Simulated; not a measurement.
# LuO6Sr2Re, r2SCAN: a self-consistent calculation at fixed positions

Program: an electronic-structure code (development build), plane waves with its own PAW datasets. The cell is a known structure type with other elements put in, then strained and with its atoms displaced. It was generated, and needn't be a real material.

## Input

Lengths are in Å, energies in eV and positions fractional. Keys for the starting density, mixing and convergence are left out.

```yaml
crystal:
  lattice:
    - [0.095998, 4.061474, 4.006408]
    - [4.008182, 0.100659, 4.001748]
    - [4.103671, 4.152303, 0.005169]
  atoms:
    - { symbol: Lu, position: [0.503684, 0.488452, 0.496876] }
    - { symbol: O, position: [0.75247, 0.2622, 0.231455] }
    - { symbol: O, position: [0.259001, 0.759494, 0.259068] }
    - { symbol: O, position: [0.252195, 0.759962, 0.719964] }
    - { symbol: O, position: [0.767782, 0.245866, 0.72804] }
    - { symbol: O, position: [0.27384, 0.229174, 0.761009] }
    - { symbol: O, position: [0.737413, 0.74997, 0.228785] }
    - { symbol: Sr, position: [0.257127, 0.270921, 0.206886] }
    - { symbol: Sr, position: [0.732668, 0.736294, 0.772788] }
    - { symbol: Re, position: [0.034068, 0.962406, 0.018657] }
kpoints:
  mp_grid: { grid: [4, 4, 4], shift: [0.5, 0.5, 0.0] }
magnetization:
  spin_polarized: false
scf:
  occupations: { method: fermi_dirac }
  lower_state_search: "off"
hamiltonian:
  pseudopotentials: { kind: paw }
  xc: r2scan
basis:
  ecutwfc: 500
```

## Result

- Free energy: -36155.8064 eV per cell, -3615.5806 eV per atom (its zero depends on the PAW datasets)
- Energy extrapolated to zero smearing: -36155.7074 eV per cell
- Valence electrons: 96
- k-points at the start of the run: 32
- Spin: not polarised

Electrons near each atom are the smooth valence density's integral over a sphere (radii in Å: Lu 1.40, O 0.95, Sr 1.40, Re 1.40). The spheres may overlap, only waves up to 11 Å⁻¹ are summed, and the values aren't ionic charges.

| Atom | Electrons |
|---|---|
| Lu 1 | 24.36 |
| O 2 | 5.78 |
| O 3 | 5.84 |
| O 4 | 5.76 |
| O 5 | 5.72 |
| O 6 | 5.81 |
| O 7 | 5.77 |
| Sr 8 | 8.02 |
| Sr 9 | 8.01 |
| Re 10 | 13.90 |

Long-wave Fourier components of the smooth valence density, as its integral over the cell times exp(-iG·r), in electrons:

| h k l | d, Å | Re | Im |
|---|---|---|---|
| 1 1 1 | 4.720 | -13.4 | -2.47 |
| 0 0 1 | 4.712 | -7.30 | -1.50 |
| 1 0 0 | 4.573 | -11.9 | -1.76 |
| 0 1 0 | 4.566 | -10.3 | 1.04 |
| 1 0 1 | 4.053 | 27.6 | -2.78 |
| 0 1 1 | 4.005 | 28.0 | 2.97 |
| 1 1 0 | 4.002 | 28.3 | -1.16 |
| 1 1 2 | 2.919 | 24.5 | 0.05 |
| 2 1 1 | 2.851 | 24.3 | 0.86 |
| 0 1 -1 | 2.844 | 23.1 | 1.13 |
| 1 2 1 | 2.831 | 23.8 | 2.10 |
| 1 0 -1 | 2.830 | 23.7 | -0.73 |
| 1 -1 0 | 2.783 | 22.7 | -5.12 |
| 2 1 2 | 2.473 | -10.2 | -4.05 |

This state isn't known to be the ground state.
